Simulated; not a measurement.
# MoNi, PBE: a self-consistent calculation at fixed positions

Program: an electronic-structure code (development build), plane waves with its own PAW datasets. The cell is a crystal's, with a point defect. It was generated, and needn't be a real material.

## Input

Lengths are in Å, energies in eV and positions fractional. Keys for the starting density, mixing and convergence are left out.

```yaml
crystal:
  lattice:
    - [0.029539, 2.879812, 2.928165]
    - [2.963881, 0.009797, 2.947908]
    - [2.995075, 2.930747, -0.021397]
  atoms:
    - { symbol: Mo, position: [0.288292, 0.252934, 0.217961] }
    - { symbol: Ni, position: [0.988138, 0.989067, 0.961786] }
kpoints:
  mp_grid: { grid: [5, 5, 5], shift: [0.5, 0.0, 0.0] }
magnetization:
  spin_polarized: false
scf:
  occupations: { method: fermi_dirac }
  lower_state_search: "off"
hamiltonian:
  pseudopotentials: { kind: paw }
  xc: pbe
basis:
  ecutwfc: 420
```

## Result

- Free energy: -10791.7218 eV per cell, -5395.8609 eV per atom (its zero depends on the PAW datasets)
- Energy extrapolated to zero smearing: -10791.6566 eV per cell
- Valence electrons: 32
- k-points at the start of the run: 63
- Spin: not polarised

Electrons near each atom are the smooth valence density's integral over a sphere (radii in Å: Mo 1.40, Ni 1.38). The spheres may overlap, only waves up to 11 Å⁻¹ are summed, and the values aren't ionic charges.

| Atom | Electrons |
|---|---|
| Mo 1 | 12.28 |
| Ni 2 | 17.59 |

Long-wave Fourier components of the smooth valence density, as the integral over the cell of the density times exp(-iG·r), in electrons:

| h k l | d, Å | Re | Im |
|---|---|---|---|
| 0 0 1 | 3.432 | 15.7 | -4.99 |
| 1 1 1 | 3.399 | 13.8 | 13.9 |
| 0 1 0 | 3.384 | 14.1 | -7.48 |
| 1 0 0 | 3.353 | 12.2 | -7.08 |
| 0 1 1 | 2.964 | 5.40 | 2.70 |
| 1 1 0 | 2.949 | 6.04 | 3.86 |
| 1 0 1 | 2.900 | 5.28 | 4.41 |
| 1 1 2 | 2.095 | 13.6 | 7.00 |
| 1 0 -1 | 2.091 | 14.9 | -3.79 |
| 1 2 1 | 2.090 | 14.5 | 4.35 |
| 0 1 -1 | 2.082 | 15.2 | -2.86 |
| 2 1 1 | 2.053 | 14.0 | 3.35 |
| 1 -1 0 | 2.052 | 15.1 | -0.94 |
| 0 1 2 | 1.796 | 6.73 | 8.21 |

This state isn't known to be the ground state. Spin polarisation was switched off, and a magnetic state may lie much lower.
